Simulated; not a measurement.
# Au4Ge2Zn2, r2SCAN with spin-orbit coupling: a self-consistent calculation at fixed positions

Program: an electronic-structure code (development build), plane waves with its own PAW datasets. The cell is a known structure type with other elements put in, at an estimated volume. It was generated, and needn't be a real material.

## Input

Lengths are in Å, energies in eV and positions fractional. Keys for the starting density, mixing and convergence are left out.

```yaml
crystal:
  lattice:
    - [0.0, 5.5606, 0.0]
    - [5.5606, 0.0, 0.0]
    - [2.7803, 2.7803, -5.467433]
  atoms:
    - { symbol: Au, position: [0.375, 0.389, 0.75] }
    - { symbol: Au, position: [0.611, 0.125, 0.25] }
    - { symbol: Au, position: [0.875, 0.861, 0.75] }
    - { symbol: Au, position: [0.139, 0.625, 0.25] }
    - { symbol: Ge, position: [0.5, 0.5, 0.0] }
    - { symbol: Ge, position: [0.25, 0.75, 0.5] }
    - { symbol: Zn, position: [0.0, 0.0, 0.0] }
    - { symbol: Zn, position: [0.75, 0.25, 0.5] }
kpoints:
  mp_grid: { grid: [4, 4, 4], shift: [0.0, 0.0, 0.0] }
magnetization:
  noncollinear: true
  spin_orbit: true
scf:
  occupations: { method: fermi_dirac }
hamiltonian:
  pseudopotentials: { kind: paw_fr }
  xc: r2scan
basis:
  ecutwfc: 500
```

## Result

- Free energy: -67798.8331 eV per cell, -8474.8541 eV per atom (its zero depends on the PAW datasets)
- Energy extrapolated to zero smearing: -67798.7705 eV per cell
- Valence electrons: 128
- k-points at the start of the run: 13
- Spin: spinor wavefunctions, with every site's spin moment under 0.01 μB

Electrons near each atom are the smooth valence density's integral over a sphere (radii in Å: Au 1.40, Ge 1.40, Zn 1.40). The spheres may overlap, only waves up to 11 Å⁻¹ are summed, and the values aren't ionic charges.

| Atom | Electrons |
|---|---|
| Au 1 | 18.09 |
| Au 2 | 18.09 |
| Au 3 | 18.09 |
| Au 4 | 18.09 |
| Ge 5 | 13.46 |
| Ge 6 | 13.46 |
| Zn 7 | 11.53 |
| Zn 8 | 11.53 |

Long-wave Fourier components of the smooth valence density, as its integral over the cell times exp(-iG·r), in electrons:

| h k l | d, Å | Re | Im |
|---|---|---|---|
| 0 1 0 | 4.957 | -3.55 | 3.55 |
| 0 1 1 | 4.957 | -3.55 | -3.55 |
| 1 0 0 | 4.957 | -3.55 | -3.55 |
| 1 0 1 | 4.957 | -3.55 | 3.55 |
| 1 1 0 | 3.192 | 37.2 | 49.0 |
| 1 1 2 | 3.192 | 37.2 | -49.0 |
| 1 -1 1 | 3.192 | 37.2 | 49.0 |
| 1 -1 -1 | 3.192 | 37.2 | -49.0 |
| 0 1 2 | 3.048 | 0.27 | -0.27 |
| 0 1 -1 | 3.048 | 0.27 | 0.27 |
| 1 0 2 | 3.048 | 0.27 | 0.27 |
| 1 0 -1 | 3.048 | 0.27 | -0.27 |
| 0 2 1 | 2.780 | -8.60 | 0.00 |
| 2 0 1 | 2.780 | -8.60 | 0.00 |

This state isn't known to be the ground state.
